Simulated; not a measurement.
# Nd4Cu4Si4, LDA: a self-consistent calculation at fixed positions

Program: an electronic-structure code (development build), plane waves with its own PAW datasets. The cell is strained, with displaced atoms. It was generated, and needn't be a real material.

## Input

Lengths are in Å, energies in eV and positions fractional. Keys for the starting density, mixing and convergence are left out.

```yaml
crystal:
  lattice:
    - [6.251625, 3.648087, -0.006834]
    - [-2.040431, 3.57284, -0.011875]
    - [0.004683, -0.022773, 7.875775]
  atoms:
    - { symbol: Nd, position: [0.985878, 0.030376, 0.973953] }
    - { symbol: Nd, position: [0.531336, 0.464926, 0.97463] }
    - { symbol: Nd, position: [0.994044, 0.988953, 0.505296] }
    - { symbol: Nd, position: [0.486003, 0.500793, 0.537478] }
    - { symbol: Cu, position: [0.179675, 0.532882, 0.26719] }
    - { symbol: Cu, position: [0.678187, 0.996361, 0.253539] }
    - { symbol: Cu, position: [0.341285, 0.981475, 0.751635] }
    - { symbol: Cu, position: [0.818871, 0.458255, 0.727942] }
    - { symbol: Si, position: [0.148468, 0.460185, 0.737762] }
    - { symbol: Si, position: [0.673732, 0.082555, 0.76585] }
    - { symbol: Si, position: [0.345324, 0.947445, 0.234506] }
    - { symbol: Si, position: [0.8464, 0.491476, 0.248627] }
kpoints:
  mp_grid: { grid: [3, 5, 3], shift: [0.0, 0.5, 0.0] }
magnetization:
  spin_polarized: false
scf:
  occupations: { method: fermi_dirac }
  lower_state_search: "off"
hamiltonian:
  pseudopotentials: { kind: paw }
  xc: lda
basis:
  ecutwfc: 420
```

## Result

- Free energy: -57231.7032 eV per cell, -4769.3086 eV per atom (its zero depends on the PAW datasets)
- Energy extrapolated to zero smearing: -57230.5100 eV per cell
- Valence electrons: 148
- k-points at the start of the run: 23
- Spin: not polarised

Electrons near each atom are the smooth valence density's integral over a sphere (radii in Å: Nd 1.40, Cu 1.40, Si 1.40). The spheres may overlap, only waves up to 11 Å⁻¹ are summed, and the values aren't ionic charges.

| Atom | Electrons |
|---|---|
| Nd 1 | 11.58 |
| Nd 2 | 11.66 |
| Nd 3 | 11.58 |
| Nd 4 | 11.58 |
| Cu 5 | 18.79 |
| Cu 6 | 18.71 |
| Cu 7 | 18.76 |
| Cu 8 | 19.21 |
| Si 9 | 3.50 |
| Si 10 | 4.31 |
| Si 11 | 3.45 |
| Si 12 | 3.37 |

Long-wave Fourier components of the smooth valence density, as its integral over the cell times exp(-iG·r), in electrons:

| h k l | d, Å | Re | Im |
|---|---|---|---|
| 0 0 1 | 7.876 | -4.23 | 7.16 |
| 1 0 0 | 7.238 | -1.69 | 4.26 |
| 1 0 -1 | 5.334 | -0.79 | 6.53 |
| 1 0 1 | 5.324 | -3.86 | -0.96 |
| 0 1 0 | 4.114 | 0.48 | -2.75 |
| 0 0 2 | 3.938 | -38.4 | 0.81 |
| 0 1 -1 | 3.655 | -4.32 | -2.18 |
| 0 1 1 | 3.638 | 12.1 | -5.19 |
| 2 0 0 | 3.619 | -7.78 | 2.25 |
| 1 1 0 | 3.591 | 9.01 | 0.33 |
| 1 -1 0 | 3.562 | -9.70 | 2.25 |
| 1 0 -2 | 3.462 | -1.56 | -1.26 |
| 1 0 2 | 3.456 | 7.89 | 2.97 |
| 2 0 -1 | 3.291 | 45.6 | -10.0 |

This state isn't known to be the ground state.
